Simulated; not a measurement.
# BaCl2, a composed functional: a self-consistent calculation at fixed positions

Program: an electronic-structure code (development build), plane waves with its own PAW datasets. The cell is strained, with displaced atoms. It was generated, and needn't be a real material.

## Input

Lengths are in Å, energies in eV and positions fractional. Keys for the starting density, mixing and convergence are left out.

```yaml
crystal:
  lattice:
    - [-0.013822, 3.580286, 3.637973]
    - [3.640945, -0.044896, 3.669047]
    - [3.614176, 3.584592, -0.018128]
  atoms:
    - { symbol: Ba, position: [0.958882, 0.999019, 0.9825] }
    - { symbol: Cl, position: [0.254711, 0.222403, 0.218975] }
    - { symbol: Cl, position: [0.705043, 0.783579, 0.739819] }
kpoints:
  mp_grid: { grid: [3, 3, 3], shift: [0, 0, 0] }
magnetization:
  spin_polarized: false
scf:
  occupations: { method: fermi_dirac, width: 0.1179 }
hamiltonian:
  pseudopotentials: { kind: paw }
  xc:
    exchange: pbe
    correlation: pbe
    exx: { coeff: 0.289, omega: 0.125 }
basis:
  ecutwfc: 420
```

## Result

The hybrid ran on the mesh above. Its free energy and density were then corrected to a 4×4×4 mesh, by adding the change that a PBE run showed between the two meshes.

- Free energy: -8123.7685 eV per cell, -2707.9228 eV per atom (its zero depends on the PAW datasets)
- Valence electrons: 24
- k-points at the start of the run: 14
- Spin: not polarised

Electrons near each atom are the smooth valence density's integral over a sphere (radii in Å: Ba 1.40, Cl 1.28). The spheres may overlap, only waves up to 11 Å⁻¹ are summed, and the values aren't ionic charges.

| Atom | Electrons |
|---|---|
| Ba 1 | 7.32 |
| Cl 2 | 6.28 |
| Cl 3 | 6.28 |

Long-wave Fourier components of the smooth valence density, as the integral over the cell of the density times exp(-iG·r), in electrons:

| h k l | d, Å | Re | Im |
|---|---|---|---|
| 0 1 0 | 4.236 | 7.46 | 0.00 |
| 0 0 1 | 4.194 | 6.07 | 0.68 |
| 1 0 0 | 4.188 | 3.68 | 1.18 |
| 1 1 1 | 4.166 | 4.03 | 1.73 |
| 1 1 0 | 3.662 | -4.53 | 0.26 |
| 0 1 1 | 3.634 | -4.08 | -0.43 |
| 1 0 1 | 3.604 | -4.35 | -0.60 |
| 0 1 -1 | 2.587 | 7.95 | -1.07 |
| 1 2 1 | 2.584 | 7.50 | 2.07 |
| 1 0 -1 | 2.575 | 7.80 | 0.34 |
| 1 -1 0 | 2.574 | 7.51 | 1.36 |
| 2 1 1 | 2.552 | 6.97 | 3.32 |
| 1 1 2 | 2.545 | 7.06 | 3.01 |
| 1 2 0 | 2.216 | 0.66 | 0.34 |

This state isn't known to be the ground state.
